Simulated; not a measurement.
# In3SbNi2S8, LDA: a self-consistent calculation at fixed positions

Program: an electronic-structure code (development build), plane waves with its own PAW datasets. The cell is a crystal's, with a point defect. It was generated, and needn't be a real material.

## Input

Lengths are in Å, energies in eV and positions fractional. Keys for the starting density, mixing and convergence are left out.

```yaml
crystal:
  lattice:
    - [-0.002105, 5.088005, 5.088381]
    - [5.084008, 0.000915, 5.085361]
    - [5.084349, 5.085326, 0.000574]
  atoms:
    - { symbol: In, position: [0.622895, 0.603688, 0.617886] }
    - { symbol: In, position: [0.103763, 0.629083, 0.650426] }
    - { symbol: Sb, position: [0.66073, 0.632232, 0.092961] }
    - { symbol: In, position: [0.657431, 0.138936, 0.633308] }
    - { symbol: Ni, position: [0.988967, 0.946658, 0.992421] }
    - { symbol: Ni, position: [0.278649, 0.215445, 0.299511] }
    - { symbol: S, position: [0.400473, 0.335629, 0.446497] }
    - { symbol: S, position: [0.463865, 0.834921, 0.864992] }
    - { symbol: S, position: [0.382095, 0.371084, 0.849423] }
    - { symbol: S, position: [0.863192, 0.404444, 0.949968] }
    - { symbol: S, position: [0.795338, 0.464279, 0.356589] }
    - { symbol: S, position: [0.812614, 0.854397, 0.90667] }
    - { symbol: S, position: [0.323003, 0.841919, 0.396685] }
    - { symbol: S, position: [0.84237, 0.832804, 0.384359] }
kpoints:
  mp_grid: { grid: [3, 3, 3], shift: [0.0, 0.0, 0.0] }
magnetization:
  spin_polarized: false
scf:
  occupations: { method: gaussian, width: 0.1028 }
  lower_state_search: "off"
hamiltonian:
  pseudopotentials: { kind: paw }
  xc: lda
total_charge: 2
basis:
  ecutwfc: 420
```

## Result

- Free energy: -41216.4272 eV per cell, -2944.0305 eV per atom (its zero depends on the PAW datasets)
- Energy extrapolated to zero smearing: -41216.3876 eV per cell
- Valence electrons: 136
- k-points at the start of the run: 14
- Spin: not polarised

Electrons near each atom are the smooth valence density's integral over a sphere (radii in Å: In 1.40, Sb 1.40, Ni 1.38, S 1.32). The spheres may overlap, only waves up to 11 Å⁻¹ are summed, and the values aren't ionic charges.

| Atom | Electrons |
|---|---|
| In 1 | 12.04 |
| In 2 | 11.85 |
| Sb 3 | 14.87 |
| In 4 | 11.94 |
| Ni 5 | 17.35 |
| Ni 6 | 17.18 |
| S 7 | 5.36 |
| S 8 | 5.52 |
| S 9 | 5.43 |
| S 10 | 5.93 |
| S 11 | 5.94 |
| S 12 | 6.27 |
| S 13 | 5.43 |
| S 14 | 5.31 |

Long-wave Fourier components of the smooth valence density, as its integral over the cell times exp(-iG·r), in electrons:

| h k l | d, Å | Re | Im |
|---|---|---|---|
| 1 0 0 | 5.876 | -3.69 | 10.9 |
| 1 1 1 | 5.873 | -8.26 | 6.88 |
| 0 0 1 | 5.872 | -0.14 | 2.51 |
| 0 1 0 | 5.871 | -2.62 | 9.54 |
| 1 1 0 | 5.087 | -5.55 | 4.00 |
| 1 0 1 | 5.086 | 4.60 | 11.5 |
| 0 1 1 | 5.085 | -0.57 | 9.40 |
| 2 1 1 | 3.598 | 26.6 | -6.04 |
| 1 0 -1 | 3.597 | 28.4 | 9.11 |
| 1 -1 0 | 3.597 | 31.3 | -15.5 |
| 1 1 2 | 3.595 | 22.6 | -11.9 |
| 1 2 1 | 3.595 | 28.1 | 8.99 |
| 0 1 -1 | 3.595 | 24.2 | 15.3 |
| 2 1 0 | 3.068 | 23.8 | 28.3 |

This state isn't known to be the ground state.
